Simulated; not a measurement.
# Br7Pb4, a composed functional: a self-consistent calculation at fixed positions

Program: an electronic-structure code (development build), plane waves with its own PAW datasets. The cell is a crystal's, with a point defect. It was generated, and needn't be a real material.

## Input

Lengths are in Å, energies in eV and positions fractional. Keys for the starting density, mixing and convergence are left out.

```yaml
crystal:
  lattice:
    - [8.216384, 0.009488, -0.027532]
    - [0.011232, 9.742323, -0.018654]
    - [-0.016165, -0.009252, 4.834226]
  atoms:
    - { symbol: Br, position: [0.851711, 0.075913, 0.275117] }
    - { symbol: Br, position: [0.125661, 0.924756, 0.753155] }
    - { symbol: Br, position: [0.365706, 0.42869, 0.248307] }
    - { symbol: Br, position: [0.642042, 0.562492, 0.736723] }
    - { symbol: Br, position: [0.485491, 0.827615, 0.229457] }
    - { symbol: Br, position: [0.983352, 0.657666, 0.235217] }
    - { symbol: Br, position: [0.013749, 0.338457, 0.7572] }
    - { symbol: Pb, position: [0.264933, 0.091187, 0.251894] }
    - { symbol: Pb, position: [0.724966, 0.915225, 0.761237] }
    - { symbol: Pb, position: [0.766629, 0.415696, 0.261134] }
    - { symbol: Pb, position: [0.215604, 0.59894, 0.746045] }
kpoints:
  mp_grid: { grid: [3, 2, 4], shift: [0.5, 0.0, 0.0] }
magnetization:
  spin_polarized: false
scf:
  occupations: { method: fermi_dirac }
  lower_state_search: "off"
hamiltonian:
  pseudopotentials: { kind: paw }
  xc: { exchange: r2scan, correlation: pbesol }
basis:
  ecutwfc: 500
```

## Result

- Free energy: -67345.0652 eV per cell, -6122.2787 eV per atom (its zero depends on the PAW datasets)
- Energy extrapolated to zero smearing: -67345.0128 eV per cell
- Valence electrons: 105
- k-points at the start of the run: 14
- Spin: not polarised

Electrons near each atom are the smooth valence density's integral over a sphere (radii in Å: Br 1.40, Pb 1.40). The spheres may overlap, only waves up to 11 Å⁻¹ are summed, and the values aren't ionic charges.

| Atom | Electrons |
|---|---|
| Br 1 | 6.09 |
| Br 2 | 6.08 |
| Br 3 | 6.09 |
| Br 4 | 6.11 |
| Br 5 | 6.07 |
| Br 6 | 6.10 |
| Br 7 | 6.09 |
| Pb 8 | 11.70 |
| Pb 9 | 11.73 |
| Pb 10 | 11.73 |
| Pb 11 | 11.69 |

Long-wave Fourier components of the smooth valence density, as the integral over the cell of the density times exp(-iG·r), in electrons:

| h k l | d, Å | Re | Im |
|---|---|---|---|
| 0 1 0 | 9.742 | -3.90 | 5.85 |
| 1 0 0 | 8.216 | 7.13 | 0.47 |
| 1 1 0 | 6.288 | -0.68 | -4.84 |
| 1 -1 0 | 6.274 | -1.19 | 3.50 |
| 0 2 0 | 4.871 | 23.5 | 3.41 |
| 0 0 1 | 4.834 | -0.08 | -4.93 |
| 0 1 -1 | 4.337 | 18.1 | 2.97 |
| 0 1 1 | 4.324 | -16.1 | 0.11 |
| 1 2 0 | 4.194 | -24.2 | -2.19 |
| 1 -2 0 | 4.186 | 20.8 | 8.48 |
| 1 0 -1 | 4.179 | -0.52 | -6.27 |
| 1 0 1 | 4.154 | -0.13 | 4.97 |
| 2 0 0 | 4.108 | -26.1 | -2.29 |
| 1 1 -1 | 3.847 | 15.2 | -0.97 |

This state isn't known to be the ground state.
